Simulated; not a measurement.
# Ag2Ga2Se4, PBE: a self-consistent calculation at fixed positions

Program: an electronic-structure code (development build), plane waves with its own PAW datasets. The cell is strained, with displaced atoms. It was generated, and needn't be a real material.

## Input

Lengths are in Å, energies in eV and positions fractional. Keys for the starting density, mixing and convergence are left out.

```yaml
crystal:
  lattice:
    - [0.073334, 5.913339, -0.079905]
    - [5.883846, 0.073334, -0.013311]
    - [2.990713, 3.066111, -5.520249]
  atoms:
    - { symbol: Ag, position: [0.016993, 0.043556, 0.003095] }
    - { symbol: Ag, position: [0.724207, 0.206764, 0.524786] }
    - { symbol: Ga, position: [0.482949, 0.529688, 0.000155] }
    - { symbol: Ga, position: [0.231986, 0.731364, 0.531212] }
    - { symbol: Se, position: [0.362539, 0.38618, 0.731547] }
    - { symbol: Se, position: [0.606473, 0.088617, 0.241389] }
    - { symbol: Se, position: [0.844259, 0.869402, 0.762507] }
    - { symbol: Se, position: [0.081195, 0.583858, 0.29612] }
kpoints:
  mp_grid: { grid: [4, 4, 4], shift: [0.0, 0.5, 0.5] }
magnetization:
  spin_polarized: false
scf:
  occupations: { method: fermi_dirac }
  lower_state_search: "off"
hamiltonian:
  pseudopotentials: { kind: paw }
  xc: pbe
basis:
  ecutwfc: 420
```

## Result

- Free energy: -44625.1903 eV per cell, -5578.1488 eV per atom (its zero depends on the PAW datasets)
- Energy extrapolated to zero smearing: -44625.1895 eV per cell
- Valence electrons: 128
- k-points at the start of the run: 32
- Spin: not polarised

Electrons near each atom are the smooth valence density's integral over a sphere (radii in Å: Ag 1.40, Ga 1.40, Se 1.40). The spheres may overlap, only waves up to 11 Å⁻¹ are summed, and the values aren't ionic charges.

| Atom | Electrons |
|---|---|
| Ag 1 | 18.31 |
| Ag 2 | 18.33 |
| Ga 3 | 11.94 |
| Ga 4 | 12.15 |
| Se 5 | 15.37 |
| Se 6 | 15.17 |
| Se 7 | 15.26 |
| Se 8 | 15.10 |

Long-wave Fourier components of the smooth valence density, as the integral over the cell of the density times exp(-iG·r), in electrons:

| h k l | d, Å | Re | Im |
|---|---|---|---|
| 0 0 1 | 5.472 | -3.37 | 4.83 |
| 1 0 1 | 5.260 | 4.88 | -5.93 |
| 0 1 1 | 5.190 | 6.23 | 0.67 |
| 0 1 0 | 5.173 | 6.64 | -6.33 |
| 1 0 0 | 5.143 | 3.74 | 4.89 |
| 1 1 1 | 4.222 | -1.79 | -6.69 |
| 1 -1 0 | 4.119 | -0.80 | 12.4 |
| 1 1 2 | 3.379 | 53.2 | -51.4 |
| 1 -1 1 | 3.316 | 44.6 | 44.7 |
| 1 1 0 | 3.308 | 30.8 | 45.7 |
| 1 -1 -1 | 3.266 | 49.4 | -37.3 |
| 1 0 2 | 3.142 | 4.94 | 6.93 |
| 0 1 2 | 3.106 | -1.95 | -9.30 |
| 0 1 -1 | 3.095 | 7.16 | 2.11 |

This state isn't known to be the ground state.
